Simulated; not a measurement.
# Se4Sc4, LDA: a self-consistent calculation at fixed positions

Program: an electronic-structure code (development build), plane waves with its own PAW datasets. The cell is strained, with displaced atoms. It was generated, and needn't be a real material.

## Input

Lengths are in Å, energies in eV and positions fractional. Keys for the starting density, mixing and convergence are left out.

```yaml
crystal:
  lattice:
    - [-2.637145, 5.278197, 2.61225]
    - [2.683454, -2.65178, 5.296175]
    - [2.622558, 2.623621, 0.016368]
  atoms:
    - { symbol: Se, position: [0.256536, 0.393613, 0.852813] }
    - { symbol: Se, position: [0.237163, 0.859744, 0.386152] }
    - { symbol: Se, position: [0.739815, 0.128704, 0.635611] }
    - { symbol: Se, position: [0.752599, 0.632797, 0.145525] }
    - { symbol: Sc, position: [0.012115, 0.997715, 0.980338] }
    - { symbol: Sc, position: [0.012818, 0.503392, 0.487126] }
    - { symbol: Sc, position: [0.50803, 0.761528, 0.732635] }
    - { symbol: Sc, position: [0.503708, 0.250331, 0.260128] }
kpoints:
  mp_grid: { grid: [3, 3, 5], shift: [0.5, 0.5, 0.5] }
magnetization:
  spin_polarized: false
scf:
  occupations: { method: gaussian, width: 0.0193 }
  lower_state_search: "off"
hamiltonian:
  pseudopotentials: { kind: paw }
  xc: lda
basis:
  ecutwfc: 420
```

## Result

- Free energy: -29902.5359 eV per cell, -3737.8170 eV per atom (its zero depends on the PAW datasets)
- Energy extrapolated to zero smearing: -29902.5353 eV per cell
- Valence electrons: 108
- k-points at the start of the run: 23
- Spin: not polarised

Electrons near each atom are the smooth valence density's integral over a sphere (radii in Å: Se 1.40, Sc 1.40). The spheres may overlap, only waves up to 11 Å⁻¹ are summed, and the values aren't ionic charges.

| Atom | Electrons |
|---|---|
| Se 1 | 15.40 |
| Se 2 | 15.45 |
| Se 3 | 15.41 |
| Se 4 | 15.40 |
| Sc 5 | 9.79 |
| Sc 6 | 9.89 |
| Sc 7 | 9.88 |
| Sc 8 | 9.79 |

Long-wave Fourier components of the smooth valence density, as the integral over the cell of the density times exp(-iG·r), in electrons:

| h k l | d, Å | Re | Im |
|---|---|---|---|
| 0 1 0 | 6.393 | -1.22 | 2.78 |
| 1 0 0 | 6.069 | -0.16 | -0.76 |
| 1 -1 0 | 4.867 | -1.80 | 0.03 |
| 1 1 0 | 4.048 | 1.28 | 4.39 |
| 1 0 1 | 3.553 | 2.90 | -0.19 |
| 0 0 1 | 3.542 | -3.74 | 1.53 |
| 0 2 0 | 3.197 | -1.12 | 0.45 |
| 0 1 1 | 3.181 | 3.53 | 1.32 |
| 1 -1 1 | 3.168 | -2.24 | -0.20 |
| 1 -2 0 | 3.068 | -18.2 | -3.50 |
| 1 1 1 | 3.047 | -18.1 | 1.06 |
| 2 0 0 | 3.035 | -18.3 | -4.93 |
| 0 1 -1 | 3.022 | -18.0 | -2.53 |
| 2 -1 0 | 2.958 | 0.97 | -1.38 |

This state isn't known to be the ground state.
